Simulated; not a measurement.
# OH2, a composed functional: a self-consistent calculation at fixed positions

Program: an electronic-structure code (development build), plane waves with its own PAW datasets. The system is an isolated atom, molecule or cluster in a periodic box.

## Input

Lengths are in Å, energies in eV and positions fractional. Keys for the starting density, mixing and convergence are left out.

```yaml
crystal:
  lattice:
    - [10.570044, 0.0, 0.0]
    - [0.0, 10.116388, 0.0]
    - [0.0, 0.0, 10.63602]
  atoms:
    - { symbol: O, position: [0.468743203, 0.470922743, 0.480184849] }
    - { symbol: H, position: [0.5492888, 0.491120433, 0.447915394] }
    - { symbol: H, position: [0.4507112, 0.529077257, 0.552084606] }
kpoints:
  mp_grid: { grid: [1, 1, 1], shift: [0.0, 0.0, 0.0] }
magnetization:
  spin_polarized: false
scf:
  occupations: { method: fixed }
  lower_state_search: "off"
hamiltonian:
  pseudopotentials: { kind: paw }
  xc: { exchange: r2scan, correlation: pbesol }
basis:
  ecutwfc: 500
```

## Result

- Free energy: -601.9887 eV per cell, -200.6629 eV per atom (its zero depends on the PAW datasets)
- Valence electrons: 8
- k-points at the start of the run: 1
- Spin: not polarised

Electrons near each atom are the smooth valence density's integral over a sphere (radii in Å: O 0.95, H 0.66). The spheres may overlap, only waves up to 11 Å⁻¹ are summed, and the values aren't ionic charges.

| Atom | Electrons |
|---|---|
| O 1 | 6.01 |
| H 2 | 1.13 |
| H 3 | 1.01 |

Long-wave Fourier components of the smooth valence density, as its integral over the cell times exp(-iG·r), in electrons:

| h k l | d, Å | Re | Im |
|---|---|---|---|
| 0 0 1 | 10.636 | -7.64 | -0.80 |
| 1 0 0 | 10.570 | -7.57 | -1.26 |
| 0 1 0 | 10.116 | -7.60 | -1.09 |
| 1 0 1 | 7.497 | 7.17 | 1.97 |
| 1 0 -1 | 7.497 | 7.31 | 0.45 |
| 0 1 1 | 7.330 | 7.10 | 1.81 |
| 0 1 -1 | 7.330 | 7.42 | 0.28 |
| 1 1 0 | 7.309 | 7.02 | 2.23 |
| 1 -1 0 | 7.309 | 7.37 | 0.16 |
| 1 1 1 | 6.024 | -6.50 | -2.84 |
| 1 1 -1 | 6.024 | -6.92 | -1.45 |
| 1 -1 1 | 6.024 | -7.15 | -0.90 |
| 1 -1 -1 | 6.024 | -6.96 | 0.61 |
| 0 0 2 | 5.318 | 6.68 | 1.45 |

This state isn't known to be the ground state.
